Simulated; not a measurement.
# BBi2Te4, a composed functional: a self-consistent calculation at fixed positions

Program: an electronic-structure code (development build), plane waves with its own PAW datasets. The cell is a known structure type with other elements put in, then strained and with its atoms displaced. It was generated, and needn't be a real material.

## Input

Lengths are in Å, energies in eV and positions fractional. Keys for the starting density, mixing and convergence are left out.

```yaml
crystal:
  lattice:
    - [2.285236, 3.682197, -0.021784]
    - [-2.06025, 3.552302, -0.075356]
    - [0.093578, -2.587978, 14.170735]
  atoms:
    - { symbol: B, position: [0.917851, 0.927217, 0.974168] }
    - { symbol: Bi, position: [0.349408, 0.563385, 0.266862] }
    - { symbol: Bi, position: [0.581756, 0.495696, 0.724573] }
    - { symbol: Te, position: [0.170559, 0.094782, 0.397168] }
    - { symbol: Te, position: [0.897478, 0.839612, 0.617749] }
    - { symbol: Te, position: [0.239819, 0.286734, 0.898987] }
    - { symbol: Te, position: [0.685671, 0.697013, 0.10757] }
kpoints:
  mp_grid: { grid: [5, 5, 2], shift: [0.0, 0.5, 0.0] }
magnetization:
  spin_polarized: false
scf:
  occupations: { method: fermi_dirac }
  lower_state_search: "off"
hamiltonian:
  pseudopotentials: { kind: paw }
  xc: { exchange: r2scan, correlation: pbe }
basis:
  ecutwfc: 500
```

## Result

- Free energy: -52948.6888 eV per cell, -7564.0984 eV per atom (its zero depends on the PAW datasets)
- Energy extrapolated to zero smearing: -52948.6271 eV per cell
- Valence electrons: 97
- k-points at the start of the run: 26
- Spin: not polarised

Electrons near each atom are the smooth valence density's integral over a sphere (radii in Å: B 1.15, Bi 1.40, Te 1.40). The spheres may overlap, only waves up to 11 Å⁻¹ are summed, and the values aren't ionic charges.

| Atom | Electrons |
|---|---|
| B 1 | 2.09 |
| Bi 2 | 12.78 |
| Bi 3 | 12.76 |
| Te 4 | 14.21 |
| Te 5 | 14.17 |
| Te 6 | 13.98 |
| Te 7 | 13.98 |

Long-wave Fourier components of the smooth valence density, as its integral over the cell times exp(-iG·r), in electrons:

| h k l | d, Å | Re | Im |
|---|---|---|---|
| 0 0 1 | 14.131 | -0.22 | 0.91 |
| 0 0 2 | 7.066 | -10.0 | -1.31 |
| 0 0 3 | 4.710 | 12.8 | 0.33 |
| 1 0 0 | 3.811 | -1.99 | -6.18 |
| 1 0 -1 | 3.758 | -0.30 | -0.71 |
| 1 1 -1 | 3.607 | -4.12 | -1.25 |
| 1 0 1 | 3.607 | -19.7 | 6.16 |
| 0 1 0 | 3.598 | -7.59 | 6.75 |
| 0 1 -1 | 3.591 | -18.8 | -0.91 |
| 1 1 0 | 3.544 | -3.47 | -3.65 |
| 0 0 4 | 3.533 | -21.1 | 7.85 |
| 1 0 -2 | 3.475 | -22.1 | -2.18 |
| 1 1 -2 | 3.447 | -28.5 | 0.58 |
| 0 1 1 | 3.392 | -5.85 | -3.26 |

This state isn't known to be the ground state.
